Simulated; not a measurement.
# O12Mn4Ba4, PBE +U: a self-consistent calculation at fixed positions

Program: an electronic-structure code (development build), plane waves with its own PAW datasets. The cell is a known structure type with other elements put in, at an estimated volume. It was generated, and needn't be a real material.

## Input

Lengths are in Å, energies in eV and positions fractional. Keys for the starting density, mixing and convergence are left out.

```yaml
crystal:
  lattice:
    - [2.86611372, 4.96425101, 0.0]
    - [-5.73222744, 9.92850202, 0.0]
    - [0.0, 0.0, 4.82542791]
  atoms:
    - { symbol: O, position: [0.2964, 0.4259, 0.5] }
    - { symbol: O, position: [0.2964, 0.9259, 0.5] }
    - { symbol: O, position: [0.8518, 0.4259, 0.5] }
    - { symbol: O, position: [0.8518, 0.9259, 0.5] }
    - { symbol: O, position: [0.8518, 0.1482, 0.5] }
    - { symbol: O, position: [0.8518, 0.6482, 0.5] }
    - { symbol: Mn, position: [0.0, 0.0, 0.25594] }
    - { symbol: Mn, position: [0.0, 0.5, 0.25594] }
    - { symbol: Mn, position: [0.0, 0.0, 0.74406] }
    - { symbol: Mn, position: [0.0, 0.5, 0.74406] }
    - { symbol: Ba, position: [0.3333, 0.1667, 0.5] }
    - { symbol: Ba, position: [0.3333, 0.6667, 0.5] }
    - { symbol: Ba, position: [0.6667, 0.3333, 0.0] }
    - { symbol: Ba, position: [0.6667, 0.8333, 0.0] }
    - { symbol: O, position: [0.7036, 0.0741, 0.0] }
    - { symbol: O, position: [0.7036, 0.5741, 0.0] }
    - { symbol: O, position: [0.1482, 0.0741, 0.0] }
    - { symbol: O, position: [0.1482, 0.5741, 0.0] }
    - { symbol: O, position: [0.1482, 0.3518, 0.0] }
    - { symbol: O, position: [0.1482, 0.8518, 0.0] }
kpoints:
  mp_grid: { grid: [4, 2, 4], shift: [0.0, 0.0, 0.0] }
magnetization:
  spin_polarized: true
scf:
  occupations: { method: fermi_dirac }
hamiltonian:
  pseudopotentials: { kind: paw }
  xc: pbe
  hubbard:
    projectors: all-electron-ortho-atomic
    sites: [{ species: Mn, l: d, u: 6.91, j: 0.59 }]
basis:
  ecutwfc: 420
```

## Result

- Free energy: -46202.4340 eV per cell, -2310.1217 eV per atom (its zero depends on the PAW datasets)
- Energy extrapolated to zero smearing: -46202.4340 eV per cell
- Valence electrons: 172
- k-points at the start of the run: 20 (the crystal's symmetry wasn't imposed)
- Spin: collinear
- Total spin moment of the cell: about 0.0 μB

Electrons near each atom are the smooth valence density's integral over a sphere (radii in Å: O 0.95, Mn 1.40, Ba 1.40). The spheres may overlap, only waves up to 11 Å⁻¹ are summed, and the values aren't ionic charges. The spin moments are the program's own, from other spheres that don't overlap.

| Atom | Electrons | Spin moment, μB |
|---|---|---|
| O 1 | 5.72 | 0.00 |
| O 2 | 5.72 | 0.00 |
| O 3 | 5.72 | 0.00 |
| O 4 | 5.72 | 0.00 |
| O 5 | 5.72 | 0.00 |
| O 6 | 5.72 | 0.00 |
| Mn 7 | 16.06 | -2.67 |
| Mn 8 | 16.06 | -2.67 |
| Mn 9 | 16.06 | 2.67 |
| Mn 10 | 16.06 | 2.67 |
| Ba 11 | 7.34 | 0.00 |
| Ba 12 | 7.34 | 0.00 |
| Ba 13 | 7.35 | 0.00 |
| Ba 14 | 7.35 | 0.00 |
| O 15 | 5.69 | 0.00 |
| O 16 | 5.69 | 0.00 |
| O 17 | 5.69 | 0.00 |
| O 18 | 5.69 | 0.00 |
| O 19 | 5.69 | 0.00 |
| O 20 | 5.69 | 0.00 |

Long-wave Fourier components of the smooth valence density, as the integral over the cell of the density times exp(-iG·r), in electrons:

| h k l | d, Å | Re | Im |
|---|---|---|---|
| 0 2 0 | 4.964 | 57.6 | -0.01 |
| 1 0 0 | 4.964 | 57.6 | -0.01 |
| 1 2 0 | 4.964 | 57.6 | 0.01 |
| 0 0 1 | 4.825 | -1.80 | 0.00 |
| 0 2 1 | 3.460 | -1.66 | 2.34 |
| 0 2 -1 | 3.460 | -1.66 | 2.34 |
| 1 0 1 | 3.460 | -1.66 | 2.35 |
| 1 0 -1 | 3.460 | -1.66 | 2.35 |
| 1 2 1 | 3.460 | -1.66 | -2.35 |
| 1 2 -1 | 3.460 | -1.66 | -2.35 |
| 1 -2 0 | 2.866 | 36.6 | 0.00 |
| 1 4 0 | 2.866 | 36.6 | 0.00 |
| 2 2 0 | 2.866 | 36.6 | 0.00 |
| 0 4 0 | 2.482 | 9.48 | 0.02 |

This state isn't known to be the ground state.
